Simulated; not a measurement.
# N5P3, a composed functional: a self-consistent calculation at fixed positions

Program: an electronic-structure code (development build), plane waves with its own PAW datasets. The cell matches entry 1531676 of the Crystallography Open Database, at 0.984 times its volume per atom.

## Input

Lengths are in Å, energies in eV and positions fractional. Keys for the starting density, mixing and convergence are left out.

```yaml
crystal:
  lattice:
    - [0.0, 2.599413, 0.0]
    - [0.0, 0.0, 4.377218]
    - [6.402289, 1.299706, -2.188609]
  atoms:
    - { symbol: "N", position: [0.1047, 0.9721, 0.7906] }
    - { symbol: "N", position: [0.8953, 0.1815, 0.2094] }
    - { symbol: "N", position: [0.5, 0.515, 0.0] }
    - { symbol: P, position: [0.6809, 0.7771, 0.6382] }
    - { symbol: P, position: [0.3191, 0.1389, 0.3618] }
    - { symbol: P, position: [0.0, 0.311, 0.0] }
    - { symbol: "N", position: [0.7735, 0.9455, 0.453] }
    - { symbol: "N", position: [0.2265, 0.4925, 0.547] }
kpoints:
  mp_grid: { grid: [7, 4, 3], shift: [0.5, 0.5, 0.5] }
magnetization:
  spin_polarized: false
scf:
  occupations: { method: fermi_dirac }
  lower_state_search: "off"
hamiltonian:
  pseudopotentials: { kind: paw }
  xc: { exchange: r2scan, correlation: pbesol }
basis:
  ecutwfc: 500
```

## Result

- Free energy: -4217.5640 eV per cell, -527.1955 eV per atom (its zero depends on the PAW datasets)
- Energy extrapolated to zero smearing: -4217.5640 eV per cell
- Valence electrons: 40
- k-points at the start of the run: 42
- Spin: not polarised

Electrons near each atom are the smooth valence density's integral over a sphere (radii in Å: N 1.02, P 1.39). The spheres may overlap, only waves up to 11 Å⁻¹ are summed, and the values aren't ionic charges.

| Atom | Electrons |
|---|---|
| N 1 | 5.54 |
| N 2 | 5.54 |
| N 3 | 5.48 |
| P 4 | 7.61 |
| P 5 | 7.61 |
| P 6 | 7.86 |
| N 7 | 5.49 |
| N 8 | 5.49 |

Long-wave Fourier components of the smooth valence density, as its integral over the cell times exp(-iG·r), in electrons:

| h k l | d, Å | Re | Im |
|---|---|---|---|
| 0 0 1 | 6.402 | -3.01 | 0.00 |
| 0 1 0 | 4.142 | 2.49 | -3.26 |
| 0 1 -1 | 4.142 | 2.49 | -3.26 |
| 0 0 2 | 3.201 | 4.55 | 0.00 |
| 0 1 1 | 3.056 | -8.94 | -3.59 |
| 0 1 -2 | 3.056 | -8.94 | -3.59 |
| 1 0 0 | 2.547 | 2.90 | 0.00 |
| 1 0 1 | 2.547 | 2.90 | 0.00 |
| 1 1 0 | 2.235 | 4.82 | 1.66 |
| 1 -1 1 | 2.235 | 4.82 | -1.66 |
| 1 0 -1 | 2.220 | -5.07 | 0.00 |
| 1 0 2 | 2.220 | -5.07 | 0.00 |
| 0 1 2 | 2.210 | -6.98 | 5.64 |
| 0 1 -3 | 2.210 | -6.98 | 5.64 |

This state isn't known to be the ground state.
